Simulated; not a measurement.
# Cs2Co2Cl6, r2SCAN: a self-consistent calculation at fixed positions

Program: an electronic-structure code (development build), plane waves with its own PAW datasets. The cell is a slab in vacuum. It was generated, and needn't be a real material.

## Input

Lengths are in Å, energies in eV and positions fractional. Keys for the starting density, mixing and convergence are left out.

```yaml
crystal:
  lattice:
    - [7.233406, 0.0, 0.0]
    - [0.04195, 5.987546, 0.0]
    - [0.0, 0.0, 17.914831]
  atoms:
    - { symbol: Cs, position: [0.227312, 0.766203, 0.293914] }
    - { symbol: Cs, position: [0.247207, 0.242656, 0.072475] }
    - { symbol: Co, position: [0.741761, 0.981943, 0.169262], spin: 3.0 }
    - { symbol: Co, position: [0.75274, 0.496226, 0.189111], spin: -3.0 }
    - { symbol: Cl, position: [0.505438, 0.275434, 0.221523] }
    - { symbol: Cl, position: [0.696316, 0.739361, 0.283387] }
    - { symbol: Cl, position: [0.983658, 0.239824, 0.221832] }
    - { symbol: Cl, position: [0.975674, 0.810045, 0.118134] }
    - { symbol: Cl, position: [0.743134, 0.206384, 0.083346] }
    - { symbol: Cl, position: [0.511602, 0.786088, 0.119231] }
kpoints:
  mp_grid: { grid: [3, 3, 1], shift: [0.5, 0.0, 0.0] }
magnetization:
  spin_polarized: true
scf:
  occupations: { method: fermi_dirac }
hamiltonian:
  pseudopotentials: { kind: paw }
  xc: r2scan
basis:
  ecutwfc: 500
```

## Result

- Free energy: -28149.5194 eV per cell, -2814.9519 eV per atom (its zero depends on the PAW datasets)
- Energy extrapolated to zero smearing: -28149.5178 eV per cell
- Valence electrons: 94
- k-points at the start of the run: 5
- Spin: collinear
- Total spin moment of the cell: about 0.0 μB

Electrons near each atom are the smooth valence density's integral over a sphere (radii in Å: Cs 1.40, Co 1.39, Cl 1.28). The spheres may overlap, only waves up to 11 Å⁻¹ are summed, and the values aren't ionic charges. The spin moments are the program's own, from other spheres that don't overlap.

| Atom | Electrons | Spin moment, μB |
|---|---|---|
| Cs 1 | 6.67 | 0.00 |
| Cs 2 | 6.70 | 0.00 |
| Co 3 | 16.82 | 2.37 |
| Co 4 | 16.19 | -2.52 |
| Cl 5 | 6.29 | -0.03 |
| Cl 6 | 6.29 | -0.02 |
| Cl 7 | 6.30 | -0.02 |
| Cl 8 | 6.31 | 0.04 |
| Cl 9 | 6.44 | 0.04 |
| Cl 10 | 6.29 | 0.04 |

Long-wave Fourier components of the smooth valence density, as its integral over the cell times exp(-iG·r), in electrons:

| h k l | d, Å | Re | Im |
|---|---|---|---|
| 0 0 1 | 17.915 | 37.0 | -75.6 |
| 0 0 2 | 8.957 | -36.1 | -47.8 |
| 1 0 0 | 7.233 | -1.92 | 32.2 |
| 1 0 1 | 6.707 | 28.9 | 16.1 |
| 1 0 -1 | 6.707 | -29.5 | 12.7 |
| 0 1 0 | 5.987 | 5.08 | 1.05 |
| 0 0 3 | 5.972 | -33.1 | 4.81 |
| 0 1 1 | 5.679 | 9.10 | -8.62 |
| 0 1 -1 | 5.679 | 2.31 | -4.48 |
| 1 0 2 | 5.628 | 27.2 | -19.8 |
| 1 0 -2 | 5.628 | -24.6 | -20.6 |
| 0 1 2 | 4.978 | -2.08 | -12.3 |
| 0 1 -2 | 4.978 | 10.9 | 1.17 |
| 1 1 0 | 4.628 | -0.62 | -0.65 |

This state isn't known to be the ground state.
